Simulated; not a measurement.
# Bi2Mg2Ba, a composed functional: a self-consistent calculation at fixed positions

Program: an electronic-structure code (development build), plane waves with its own PAW datasets. The cell is a known structure type with other elements put in, at an estimated volume, with no exact symmetry. It was generated, and needn't be a real material.

## Input

Lengths are in Å, energies in eV and positions fractional. Keys for the starting density, mixing and convergence are left out.

```yaml
crystal:
  lattice:
    - [2.38321811, 4.16347672, -0.0741199]
    - [-2.45875448, 4.20708811, -0.02049244]
    - [-0.09070371, -0.09238985, 8.22379681]
  atoms:
    - { symbol: Bi, position: [0.329155, 0.387052, 0.264767] }
    - { symbol: Bi, position: [0.664506, 0.707867, 0.752405] }
    - { symbol: Mg, position: [0.381685, 0.292303, 0.636289] }
    - { symbol: Mg, position: [0.595906, 0.675661, 0.391522] }
    - { symbol: Ba, position: [0.965113, 0.051194, 0.010415] }
kpoints:
  mp_grid: { grid: [4, 4, 3], shift: [0.0, 0.0, 0.5] }
magnetization:
  spin_polarized: false
scf:
  occupations: { method: fermi_dirac }
  lower_state_search: "off"
hamiltonian:
  pseudopotentials: { kind: paw }
  xc: { exchange: { pbe: 0.15, rpbe: 0.85 }, correlation: lyp }
basis:
  ecutwfc: 420
```

## Result

- Free energy: -34597.1176 eV per cell, -6919.4235 eV per atom (its zero depends on the PAW datasets)
- Energy extrapolated to zero smearing: -34597.1155 eV per cell
- Valence electrons: 60
- k-points at the start of the run: 26
- Spin: not polarised

Electrons near each atom are the smooth valence density's integral over a sphere (radii in Å: Bi 1.40, Mg 1.40, Ba 1.40). The spheres may overlap, only waves up to 11 Å⁻¹ are summed, and the values aren't ionic charges.

| Atom | Electrons |
|---|---|
| Bi 1 | 13.12 |
| Bi 2 | 13.11 |
| Mg 3 | 8.89 |
| Mg 4 | 8.95 |
| Ba 5 | 7.39 |

Long-wave Fourier components of the smooth valence density, as the integral over the cell of the density times exp(-iG·r), in electrons:

| h k l | d, Å | Re | Im |
|---|---|---|---|
| 0 0 1 | 8.221 | -6.08 | 0.66 |
| 0 1 0 | 4.224 | -11.5 | 1.07 |
| 1 1 0 | 4.184 | -9.01 | 1.42 |
| 1 0 0 | 4.157 | -17.7 | 0.09 |
| 0 0 2 | 4.110 | -15.1 | 1.48 |
| 0 1 1 | 3.769 | 3.20 | 3.98 |
| 1 1 -1 | 3.764 | 1.34 | 7.08 |
| 1 0 -1 | 3.756 | 24.0 | 2.96 |
| 0 1 -1 | 3.745 | 15.3 | -6.50 |
| 1 1 1 | 3.695 | 14.4 | -7.12 |
| 1 0 1 | 3.665 | 3.50 | 1.01 |
| 1 0 -2 | 2.969 | 18.0 | 4.03 |
| 1 1 -2 | 2.966 | -1.08 | -5.96 |
| 0 1 2 | 2.958 | -1.68 | -4.18 |

This state isn't known to be the ground state.
